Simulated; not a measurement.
# Rh3Hf, PBE: a self-consistent calculation at fixed positions

Program: an electronic-structure code (development build), plane waves with its own PAW datasets. The cell is disordered. It was generated, and needn't be a real material.

## Input

Lengths are in Å, energies in eV and positions fractional. Keys for the starting density, mixing and convergence are left out.

```yaml
crystal:
  lattice:
    - [3.687257, -0.299787, -0.105432]
    - [-0.229955, 4.301205, 0.411959]
    - [0.575563, -0.03557, 3.897589]
  atoms:
    - { symbol: Rh, position: [0.176325, 0.059937, 0.835869] }
    - { symbol: Rh, position: [0.677277, 0.468674, 0.894322] }
    - { symbol: Rh, position: [0.125724, 0.429609, 0.354256] }
    - { symbol: Hf, position: [0.600679, 0.941613, 0.300082] }
kpoints:
  mp_grid: { grid: [5, 4, 5], shift: [0.5, 0.0, 0.0] }
magnetization:
  spin_polarized: false
scf:
  occupations: { method: fermi_dirac }
  lower_state_search: "off"
hamiltonian:
  pseudopotentials: { kind: paw }
  xc: pbe
basis:
  ecutwfc: 420
```

## Result

- Free energy: -34930.7639 eV per cell, -8732.6910 eV per atom (its zero depends on the PAW datasets)
- Energy extrapolated to zero smearing: -34930.6965 eV per cell
- Valence electrons: 77
- k-points at the start of the run: 51
- Spin: not polarised

Electrons near each atom are the smooth valence density's integral over a sphere (radii in Å: Rh 1.40, Hf 1.40). The spheres may overlap, only waves up to 11 Å⁻¹ are summed, and the values aren't ionic charges.

| Atom | Electrons |
|---|---|
| Rh 1 | 16.67 |
| Rh 2 | 16.56 |
| Rh 3 | 16.59 |
| Hf 4 | 24.28 |

Long-wave Fourier components of the smooth valence density, as its integral over the cell times exp(-iG·r), in electrons:

| h k l | d, Å | Re | Im |
|---|---|---|---|
| 0 1 0 | 4.267 | 6.71 | -5.77 |
| 0 0 1 | 3.895 | 2.69 | -10.4 |
| 1 0 0 | 3.635 | -6.97 | 2.77 |
| 0 1 1 | 3.023 | 4.73 | -8.51 |
| 1 -1 0 | 2.993 | -2.26 | 7.18 |
| 1 0 1 | 2.849 | 4.46 | 12.2 |
| 0 1 -1 | 2.749 | -8.67 | 2.86 |
| 1 1 0 | 2.586 | -17.3 | -9.38 |
| 1 0 -1 | 2.500 | -6.56 | -4.24 |
| 1 -1 1 | 2.421 | 37.6 | -1.60 |
| 1 -1 -1 | 2.328 | -18.2 | -33.5 |
| 1 1 1 | 2.321 | 30.0 | 10.6 |
| 0 2 0 | 2.134 | 26.4 | 12.1 |
| 1 1 -1 | 2.019 | -2.86 | -29.3 |

This state isn't known to be the ground state.
